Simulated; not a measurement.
# Au4Se8Na4, a composed functional: a self-consistent calculation at fixed positions

Program: an electronic-structure code (development build), plane waves with its own PAW datasets. The cell is strained, with displaced atoms. It was generated, and needn't be a real material.

## Input

Lengths are in Å, energies in eV and positions fractional. Keys for the starting density, mixing and convergence are left out.

```yaml
crystal:
  lattice:
    - [7.137262, 0.011503, 0.025949]
    - [0.013779, 8.499564, 0.00053]
    - [-1.779233, -0.002496, 6.578388]
  atoms:
    - { symbol: Au, position: [0.224308, 0.621856, 0.004345] }
    - { symbol: Au, position: [0.789716, 0.144, 0.475884] }
    - { symbol: Au, position: [0.779896, 0.363343, 0.95898] }
    - { symbol: Au, position: [0.217051, 0.856788, 0.499717] }
    - { symbol: Se, position: [0.422502, 0.827122, 0.257719] }
    - { symbol: Se, position: [0.595366, 0.334474, 0.271305] }
    - { symbol: Se, position: [0.579829, 0.156168, 0.737009] }
    - { symbol: Se, position: [0.41101, 0.66089, 0.738296] }
    - { symbol: Na, position: [0.258828, 0.371429, 0.493042] }
    - { symbol: Na, position: [0.713438, 0.859817, 0.01029] }
    - { symbol: Na, position: [0.73886, 0.633732, 0.535844] }
    - { symbol: Na, position: [0.261585, 0.12532, 0.002772] }
    - { symbol: Se, position: [0.984423, 0.578066, 0.20867] }
    - { symbol: Se, position: [0.017786, 0.064328, 0.282131] }
    - { symbol: Se, position: [0.022121, 0.420393, 0.80141] }
    - { symbol: Se, position: [0.964702, 0.933845, 0.706324] }
kpoints:
  mp_grid: { grid: [3, 2, 3], shift: [0.5, 0.5, 0.0] }
magnetization:
  spin_polarized: false
scf:
  occupations: { method: fermi_dirac }
  lower_state_search: "off"
hamiltonian:
  pseudopotentials: { kind: paw }
  xc: { exchange: r2scan, correlation: pbe }
basis:
  ecutwfc: 500
```

## Result

- Free energy: -102431.1794 eV per cell, -6401.9487 eV per atom (its zero depends on the PAW datasets)
- Energy extrapolated to zero smearing: -102431.1771 eV per cell
- Valence electrons: 240
- k-points at the start of the run: 9
- Spin: not polarised

Electrons near each atom are the smooth valence density's integral over a sphere (radii in Å: Au 1.40, Se 1.40, Na 1.40). The spheres may overlap, only waves up to 11 Å⁻¹ are summed, and the values aren't ionic charges.

| Atom | Electrons |
|---|---|
| Au 1 | 17.91 |
| Au 2 | 18.01 |
| Au 3 | 17.88 |
| Au 4 | 17.90 |
| Se 5 | 15.06 |
| Se 6 | 15.10 |
| Se 7 | 15.01 |
| Se 8 | 15.10 |
| Na 9 | 8.20 |
| Na 10 | 8.21 |
| Na 11 | 8.21 |
| Na 12 | 8.20 |
| Se 13 | 14.99 |
| Se 14 | 15.11 |
| Se 15 | 15.25 |
| Se 16 | 15.02 |

Long-wave Fourier components of the smooth valence density, as the integral over the cell of the density times exp(-iG·r), in electrons:

| h k l | d, Å | Re | Im |
|---|---|---|---|
| 0 1 0 | 8.499 | -1.63 | 0.15 |
| 1 0 0 | 6.896 | 17.8 | 1.24 |
| 0 0 1 | 6.585 | -3.62 | 1.58 |
| 1 0 -1 | 5.526 | 5.66 | -0.87 |
| 1 1 0 | 5.364 | 45.8 | 0.03 |
| 1 -1 0 | 5.347 | -45.2 | 5.96 |
| 0 1 1 | 5.206 | -30.2 | -4.38 |
| 0 1 -1 | 5.205 | -34.8 | 4.29 |
| 1 1 -1 | 4.638 | -12.5 | 0.61 |
| 1 -1 -1 | 4.628 | -2.96 | 3.05 |
| 0 2 0 | 4.250 | -3.30 | -1.46 |
| 1 0 1 | 4.247 | -0.75 | -2.48 |
| 1 1 1 | 3.802 | -37.4 | -4.15 |
| 1 -1 1 | 3.796 | -32.1 | 2.63 |

This state isn't known to be the ground state.
